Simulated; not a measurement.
# Ta4Sn2S10, r2SCAN: a self-consistent calculation at fixed positions

Program: an electronic-structure code (development build), plane waves with its own PAW datasets. The cell is a known structure type with other elements put in, at an estimated volume. It was generated, and needn't be a real material.

## Input

Lengths are in Å, energies in eV and positions fractional. Keys for the starting density, mixing and convergence are left out.

```yaml
crystal:
  lattice:
    - [7.478508, 0.0, 0.0]
    - [0.0, 10.794239, 0.0]
    - [0.0, 0.0, 3.778849]
  atoms:
    - { symbol: Ta, position: [0.43909, 0.16988, 0.5] }
    - { symbol: Ta, position: [0.56091, 0.83012, 0.5] }
    - { symbol: Ta, position: [0.93909, 0.33012, 0.5] }
    - { symbol: Ta, position: [0.06091, 0.66988, 0.5] }
    - { symbol: Sn, position: [0.0, 0.0, 0.0] }
    - { symbol: Sn, position: [0.5, 0.5, 0.0] }
    - { symbol: S, position: [0.8162, 0.0772, 0.5] }
    - { symbol: S, position: [0.1838, 0.9228, 0.5] }
    - { symbol: S, position: [0.3162, 0.4228, 0.5] }
    - { symbol: S, position: [0.6838, 0.5772, 0.5] }
    - { symbol: S, position: [0.1544, 0.20048, 0.0] }
    - { symbol: S, position: [0.8456, 0.79952, 0.0] }
    - { symbol: S, position: [0.6544, 0.29952, 0.0] }
    - { symbol: S, position: [0.3456, 0.70048, 0.0] }
    - { symbol: S, position: [0.5, 0.0, 0.0] }
    - { symbol: S, position: [0.0, 0.5, 0.0] }
kpoints:
  mp_grid: { grid: [3, 2, 5], shift: [0.5, 0.0, 0.0] }
magnetization:
  spin_polarized: false
scf:
  occupations: { method: cold, width: 0.0328 }
  lower_state_search: "off"
hamiltonian:
  pseudopotentials: { kind: paw }
  xc: r2scan
basis:
  ecutwfc: 500
```

## Result

- Free energy: -60914.1409 eV per cell, -3807.1338 eV per atom (its zero depends on the PAW datasets)
- Energy extrapolated to zero smearing: -60914.1397 eV per cell
- Valence electrons: 140
- k-points at the start of the run: 12
- Spin: not polarised

Electrons near each atom are the smooth valence density's integral over a sphere (radii in Å: Ta 1.40, Sn 1.40, S 1.32). The spheres may overlap, only waves up to 11 Å⁻¹ are summed, and the values aren't ionic charges.

| Atom | Electrons |
|---|---|
| Ta 1 | 10.73 |
| Ta 2 | 10.73 |
| Ta 3 | 10.73 |
| Ta 4 | 10.73 |
| Sn 5 | 12.49 |
| Sn 6 | 12.49 |
| S 7 | 5.42 |
| S 8 | 5.42 |
| S 9 | 5.42 |
| S 10 | 5.42 |
| S 11 | 5.38 |
| S 12 | 5.38 |
| S 13 | 5.38 |
| S 14 | 5.38 |
| S 15 | 5.43 |
| S 16 | 5.43 |

Long-wave Fourier components of the smooth valence density, as its integral over the cell times exp(-iG·r), in electrons:

| h k l | d, Å | Re | Im |
|---|---|---|---|
| 1 1 0 | 6.147 | 5.29 | 0.00 |
| 1 -1 0 | 6.147 | 5.29 | 0.00 |
| 0 2 0 | 5.397 | 6.04 | 0.00 |
| 1 2 0 | 4.377 | -6.89 | 0.00 |
| 1 -2 0 | 4.377 | 6.89 | 0.00 |
| 0 0 1 | 3.779 | -6.10 | 0.00 |
| 2 0 0 | 3.739 | 34.6 | 0.00 |
| 2 1 0 | 3.533 | 11.3 | 0.00 |
| 2 -1 0 | 3.533 | -11.3 | 0.00 |
| 1 3 0 | 3.242 | 32.3 | 0.00 |
| 1 -3 0 | 3.242 | 32.3 | 0.00 |
| 1 1 1 | 3.219 | 21.4 | 0.00 |
| 1 1 -1 | 3.219 | 21.4 | 0.00 |
| 1 -1 1 | 3.219 | 21.4 | 0.00 |

This state isn't known to be the ground state.
